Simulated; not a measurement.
# Ru, PBE: a self-consistent calculation at fixed positions

Program: an electronic-structure code (development build), plane waves with its own PAW datasets. The cell is a known structure type with other elements put in, at an estimated volume. It was generated, and needn't be a real material.

## Input

Lengths are in Å, energies in eV and positions fractional. Keys for the starting density, mixing and convergence are left out.

```yaml
crystal:
  lattice:
    - [0.0, 1.929328, 1.929328]
    - [1.929328, 0.0, 1.929328]
    - [1.929328, 1.929328, 0.0]
  atoms:
    - { symbol: Ru, position: [0.0, 0.0, 0.0] }
kpoints:
  mp_grid: { grid: [8, 8, 8], shift: [0.0, 0.0, 0.0] }
magnetization:
  spin_polarized: false
scf:
  occupations: { method: fermi_dirac }
  lower_state_search: "off"
hamiltonian:
  pseudopotentials: { kind: paw }
  xc: pbe
basis:
  ecutwfc: 420
```

## Result

- Free energy: -5878.6074 eV per cell, -5878.6074 eV per atom (its zero depends on the PAW datasets)
- Energy extrapolated to zero smearing: -5878.5909 eV per cell
- Valence electrons: 16
- k-points at the start of the run: 29
- Spin: not polarised

Electrons near each atom are the smooth valence density's integral over a sphere (radii in Å: Ru 1.40). The spheres may overlap, only waves up to 11 Å⁻¹ are summed, and the values aren't ionic charges.

| Atom | Electrons |
|---|---|
| Ru 1 | 15.25 |

Long-wave Fourier components of the smooth valence density, as its integral over the cell times exp(-iG·r), in electrons:

| h k l | d, Å | Re | Im |
|---|---|---|---|
| 0 0 1 | 2.228 | 6.77 | 0.00 |
| 0 1 0 | 2.228 | 6.77 | 0.00 |
| 1 0 0 | 2.228 | 6.77 | 0.00 |
| 1 1 1 | 2.228 | 6.77 | 0.00 |
| 0 1 1 | 1.929 | 5.39 | 0.00 |
| 1 0 1 | 1.929 | 5.39 | 0.00 |
| 1 1 0 | 1.929 | 5.39 | 0.00 |
| 0 1 -1 | 1.364 | 2.35 | 0.00 |
| 1 0 -1 | 1.364 | 2.35 | 0.00 |
| 1 1 2 | 1.364 | 2.35 | 0.00 |
| 1 2 1 | 1.364 | 2.35 | 0.00 |
| 1 -1 0 | 1.364 | 2.35 | 0.00 |
| 2 1 1 | 1.364 | 2.35 | 0.00 |
| 0 1 2 | 1.163 | 1.21 | 0.00 |

This state isn't known to be the ground state.
